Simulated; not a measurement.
# Ca2Ni2K2O6, PBEsol: a self-consistent calculation at fixed positions

Program: an electronic-structure code (development build), plane waves with its own PAW datasets. The cell is a known structure type with other elements put in, then strained and with its atoms displaced. It was generated, and needn't be a real material.

## Input

Lengths are in Å, energies in eV and positions fractional. Keys for the starting density, mixing and convergence are left out.

```yaml
crystal:
  lattice:
    - [-0.121355, 3.850482, 0.038335]
    - [6.702661, -2.129679, -0.08191]
    - [2.05309, -0.130092, -7.190325]
  atoms:
    - { symbol: Ca, position: [0.657183, 0.323522, 0.892592] }
    - { symbol: Ca, position: [0.471915, 0.748799, 0.05454] }
    - { symbol: Ni, position: [0.985548, 0.996335, 0.238507] }
    - { symbol: Ni, position: [0.987337, 0.976995, 0.768184] }
    - { symbol: K, position: [0.340728, 0.719694, 0.574643] }
    - { symbol: K, position: [0.620502, 0.290227, 0.409676] }
    - { symbol: O, position: [0.828573, 0.63211, 0.879794] }
    - { symbol: O, position: [0.173615, 0.324708, 0.126519] }
    - { symbol: O, position: [0.492437, 0.988373, 0.798328] }
    - { symbol: O, position: [0.453451, 0.017616, 0.194152] }
    - { symbol: O, position: [0.124949, 0.274, 0.683428] }
    - { symbol: O, position: [0.787519, 0.675469, 0.306339] }
kpoints:
  mp_grid: { grid: [5, 3, 3], shift: [0.0, 0.0, 0.0] }
magnetization:
  spin_polarized: false
scf:
  occupations: { method: tetrahedron }
  lower_state_search: "off"
hamiltonian:
  pseudopotentials: { kind: paw }
  xc: pbesol
basis:
  ecutwfc: 420
```

## Result

- Free energy: -21595.7979 eV per cell, -1799.6498 eV per atom (its zero depends on the PAW datasets)
- Valence electrons: 110
- k-points at the start of the run: 23
- Spin: not polarised

Electrons near each atom are the smooth valence density's integral over a sphere (radii in Å: Ca 1.40, Ni 1.38, K 1.40, O 0.95). The spheres may overlap, only waves up to 11 Å⁻¹ are summed, and the values aren't ionic charges.

| Atom | Electrons |
|---|---|
| Ca 1 | 8.66 |
| Ca 2 | 8.71 |
| Ni 3 | 17.83 |
| Ni 4 | 17.85 |
| K 5 | 7.88 |
| K 6 | 7.91 |
| O 7 | 5.56 |
| O 8 | 5.44 |
| O 9 | 5.61 |
| O 10 | 5.57 |
| O 11 | 5.50 |
| O 12 | 5.50 |

Long-wave Fourier components of the smooth valence density, as its integral over the cell times exp(-iG·r), in electrons:

| h k l | d, Å | Re | Im |
|---|---|---|---|
| 0 0 1 | 7.170 | 12.2 | 1.54 |
| 0 1 0 | 6.362 | 27.3 | 2.11 |
| 0 1 1 | 5.610 | 3.78 | 0.67 |
| 0 1 -1 | 4.205 | 2.40 | 2.54 |
| 1 -1 0 | 3.737 | 19.4 | -2.06 |
| 1 0 0 | 3.626 | 11.1 | 5.57 |
| 0 1 2 | 3.586 | -32.1 | -1.77 |
| 0 0 2 | 3.585 | -30.8 | 3.31 |
| 1 -1 -1 | 3.460 | 2.42 | 4.84 |
| 1 0 1 | 3.321 | -0.02 | 5.94 |
| 0 2 1 | 3.270 | 1.57 | 3.33 |
| 1 -1 1 | 3.184 | 3.17 | -3.58 |
| 0 2 0 | 3.181 | 6.44 | 6.18 |
| 1 0 -1 | 3.157 | -2.36 | 1.04 |

This state isn't known to be the ground state.
